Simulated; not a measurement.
# AuC2, a composed functional: a self-consistent calculation at fixed positions

Program: an electronic-structure code (development build), plane waves with its own PAW datasets. The cell is a known structure type with other elements put in, at an estimated volume. It was generated, and needn't be a real material.

## Input

Lengths are in Å, energies in eV and positions fractional. Keys for the starting density, mixing and convergence are left out.

```yaml
crystal:
  lattice:
    - [2.650902, 1.625056, 0.0]
    - [2.650902, -1.625056, 0.0]
    - [-0.002611, 0.0, -3.738329]
  atoms:
    - { symbol: Au, position: [0.0, 0.0, 0.0] }
    - { symbol: C, position: [0.6879, 0.6879, 0.7111] }
    - { symbol: C, position: [0.3121, 0.3121, 0.2889] }
kpoints:
  mp_grid: { grid: [6, 6, 5], shift: [0.5, 0.5, 0.5] }
magnetization:
  spin_polarized: false
scf:
  occupations: { method: fermi_dirac }
  lower_state_search: "off"
hamiltonian:
  pseudopotentials: { kind: paw }
  xc: { exchange: { b88: 0.33, rpbe: 0.67 }, correlation: pbe }
basis:
  ecutwfc: 420
```

## Result

- Free energy: -13667.5555 eV per cell, -4555.8518 eV per atom (its zero depends on the PAW datasets)
- Energy extrapolated to zero smearing: -13667.5245 eV per cell
- Valence electrons: 27
- k-points at the start of the run: 54
- Spin: not polarised

Electrons near each atom are the smooth valence density's integral over a sphere (radii in Å: Au 1.40, C 1.06). The spheres may overlap, only waves up to 11 Å⁻¹ are summed, and the values aren't ionic charges.

| Atom | Electrons |
|---|---|
| Au 1 | 18.56 |
| C 2 | 3.60 |
| C 3 | 3.60 |

Long-wave Fourier components of the smooth valence density, as its integral over the cell times exp(-iG·r), in electrons:

| h k l | d, Å | Re | Im |
|---|---|---|---|
| 0 0 1 | 3.738 | 12.2 | 0.00 |
| 0 1 0 | 2.771 | 9.20 | 0.00 |
| 1 0 0 | 2.771 | 9.20 | 0.00 |
| 1 1 0 | 2.651 | 7.56 | 0.00 |
| 0 1 -1 | 2.227 | 11.1 | 0.00 |
| 1 0 -1 | 2.227 | 11.1 | 0.00 |
| 0 1 1 | 2.226 | 5.98 | 0.00 |
| 1 0 1 | 2.226 | 5.98 | 0.00 |
| 1 1 -1 | 2.163 | 6.55 | 0.00 |
| 1 1 1 | 2.162 | 10.1 | 0.00 |
| 0 0 2 | 1.869 | 4.50 | 0.00 |
| 1 -1 0 | 1.625 | 5.79 | 0.00 |
| 1 2 0 | 1.553 | 4.95 | 0.00 |
| 2 1 0 | 1.553 | 4.95 | 0.00 |

This state isn't known to be the ground state.
